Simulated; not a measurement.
# Cu6S6, LDA: a self-consistent calculation at fixed positions

Program: an electronic-structure code (development build), plane waves with its own PAW datasets. The cell matches entry 9000062 of the Crystallography Open Database, at 0.962 times its volume per atom.

## Input

Lengths are in Å, energies in eV and positions fractional. Keys for the starting density, mixing and convergence are left out.

```yaml
crystal:
  lattice:
    - [3.74709262, 0.0, 0.0]
    - [-1.87354631, 3.245075, 0.0]
    - [0.0, 0.0, 16.14921898]
  atoms:
    - { symbol: Cu, position: [0.33333, 0.66667, 0.75], spin: 1.0 }
    - { symbol: Cu, position: [0.66666, 0.33333, 0.25], spin: 1.0 }
    - { symbol: Cu, position: [0.33333, 0.66667, 0.107], spin: 1.0 }
    - { symbol: Cu, position: [0.66666, 0.33333, 0.607], spin: 1.0 }
    - { symbol: Cu, position: [0.33333, 0.66667, 0.393], spin: 1.0 }
    - { symbol: Cu, position: [0.66667, 0.33334, 0.893], spin: 1.0 }
    - { symbol: S, position: [0.33333, 0.66667, 0.25] }
    - { symbol: S, position: [0.66666, 0.33333, 0.75] }
    - { symbol: S, position: [0.0, 0.0, 0.064] }
    - { symbol: S, position: [0.0, 0.0, 0.564] }
    - { symbol: S, position: [0.0, 0.0, 0.436] }
    - { symbol: S, position: [0.0, 0.0, 0.936] }
kpoints:
  mp_grid: { grid: [6, 6, 2], shift: [0.0, 0.0, 0.0] }
magnetization:
  spin_polarized: true
scf:
  occupations: { method: fermi_dirac }
hamiltonian:
  pseudopotentials: { kind: paw }
  xc: lda
basis:
  ecutwfc: 420
```

## Result

- Free energy: -44554.3512 eV per cell, -3712.8626 eV per atom (its zero depends on the PAW datasets)
- Energy extrapolated to zero smearing: -44554.2795 eV per cell
- Valence electrons: 150
- k-points at the start of the run: 14
- Spin: collinear, with every site's spin moment under 0.01 μB

Electrons near each atom are the smooth valence density's integral over a sphere (radii in Å: Cu 1.40, S 1.32). The spheres may overlap, only waves up to 11 Å⁻¹ are summed, and the values aren't ionic charges.

| Atom | Electrons |
|---|---|
| Cu 1 | 19.03 |
| Cu 2 | 19.03 |
| Cu 3 | 18.89 |
| Cu 4 | 18.89 |
| Cu 5 | 18.89 |
| Cu 6 | 18.89 |
| S 7 | 5.67 |
| S 8 | 5.67 |
| S 9 | 5.56 |
| S 10 | 5.56 |
| S 11 | 5.56 |
| S 12 | 5.56 |

Long-wave Fourier components of the smooth valence density, as its integral over the cell times exp(-iG·r), in electrons:

| h k l | d, Å | Re | Im |
|---|---|---|---|
| 0 0 2 | 8.075 | -16.0 | 0.00 |
| 0 0 4 | 4.037 | -18.9 | 0.00 |
| 1 0 0 | 3.245 | -36.6 | 0.00 |
| 0 1 0 | 3.245 | -36.6 | 0.00 |
| 1 -1 0 | 3.245 | -36.6 | 0.00 |
| 1 0 1 | 3.182 | -11.3 | 0.00 |
| 1 0 -1 | 3.182 | 11.3 | 0.00 |
| 0 1 1 | 3.182 | 11.3 | 0.00 |
| 0 1 -1 | 3.182 | -11.3 | 0.00 |
| 1 -1 1 | 3.182 | 11.3 | 0.00 |
| 1 -1 -1 | 3.182 | -11.3 | 0.00 |
| 0 1 2 | 3.011 | 17.7 | 0.00 |
| 0 1 -2 | 3.011 | 17.7 | 0.00 |
| 1 0 2 | 3.011 | 17.7 | 0.00 |

This state isn't known to be the ground state.
